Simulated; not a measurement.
# SmBa2SbO6, PBE +U: a self-consistent calculation at fixed positions

Program: an electronic-structure code (development build), plane waves with its own PAW datasets. The cell matches entry 1535910 of the Crystallography Open Database, at 1.049 times its volume per atom.

## Input

Lengths are in Å, energies in eV and positions fractional. Keys for the starting density, mixing and convergence are left out.

```yaml
crystal:
  lattice:
    - [0.0, 4.31999, 4.31999]
    - [4.31999, 0.0, 4.31999]
    - [4.31999, 4.31999, 0.0]
  symmetry: { detect: false, time_reversal: true }
  atoms:
    - { symbol: Sm, position: [0.5, 0.5, 0.5] }
    - { symbol: Ba, position: [0.25, 0.25, 0.25] }
    - { symbol: Ba, position: [0.75, 0.75, 0.75] }
    - { symbol: Sb, position: [0.0, 0.0, 0.0] }
    - { symbol: O, position: [0.765, 0.235, 0.235] }
    - { symbol: O, position: [0.235, 0.765, 0.235] }
    - { symbol: O, position: [0.235, 0.765, 0.765] }
    - { symbol: O, position: [0.765, 0.235, 0.765] }
    - { symbol: O, position: [0.235, 0.235, 0.765] }
    - { symbol: O, position: [0.765, 0.765, 0.235] }
kpoints:
  mp_grid: { grid: [4, 4, 4], shift: [0.0, 0.0, 0.0] }
magnetization:
  spin_polarized: false
scf:
  occupations: { method: fermi_dirac, width: 0.0224 }
hamiltonian:
  pseudopotentials: { kind: paw }
  xc: pbe
  hubbard:
    projectors: all-electron-ortho-atomic
    sites: [{ species: Sm, l: f, u_eff: 3.8 }]
basis:
  ecutwfc: 420
```

## Result

- Free energy: -30036.9042 eV per cell, -3003.6904 eV per atom (its zero depends on the PAW datasets)
- Energy extrapolated to zero smearing: -30036.8956 eV per cell
- Valence electrons: 87
- k-points at the start of the run: 36
- Spin: not polarised

Electrons near each atom are the smooth valence density's integral over a sphere (radii in Å: Sm 1.40, Ba 1.40, Sb 1.40, O 0.95). The spheres may overlap, only waves up to 11 Å⁻¹ are summed, and the values aren't ionic charges.

| Atom | Electrons |
|---|---|
| Sm 1 | 13.84 |
| Ba 2 | 7.33 |
| Ba 3 | 7.33 |
| Sb 4 | 13.71 |
| O 5 | 5.68 |
| O 6 | 5.68 |
| O 7 | 5.68 |
| O 8 | 5.68 |
| O 9 | 5.68 |
| O 10 | 5.68 |

Eigenvalues of the Hubbard occupation matrices (for one spin):

- Sm 1 4f: 0.01 0.02 0.03 0.04 0.56 1.00 1.00

Long-wave Fourier components of the smooth valence density, as its integral over the cell times exp(-iG·r), in electrons:

| h k l | d, Å | Re | Im |
|---|---|---|---|
| 0 1 0 | 4.988 | 2.61 | 0.00 |
| 1 0 0 | 4.988 | 2.61 | 0.00 |
| 1 1 1 | 4.988 | 2.61 | 0.00 |
| 0 0 1 | 4.988 | 2.61 | 0.00 |
| 0 1 1 | 4.320 | 22.0 | 0.00 |
| 1 0 1 | 4.320 | 22.0 | 0.00 |
| 1 1 0 | 4.320 | 22.0 | 0.00 |
| 1 -1 0 | 3.055 | 15.8 | 0.00 |
| 1 2 1 | 3.055 | 15.8 | 0.00 |
| 2 1 1 | 3.055 | 15.8 | 0.00 |
| 0 1 -1 | 3.055 | 15.8 | 0.00 |
| 1 0 -1 | 3.055 | 15.8 | 0.00 |
| 1 1 2 | 3.055 | 15.8 | 0.00 |
| 0 1 2 | 2.605 | -0.44 | 0.00 |

This state isn't known to be the ground state.
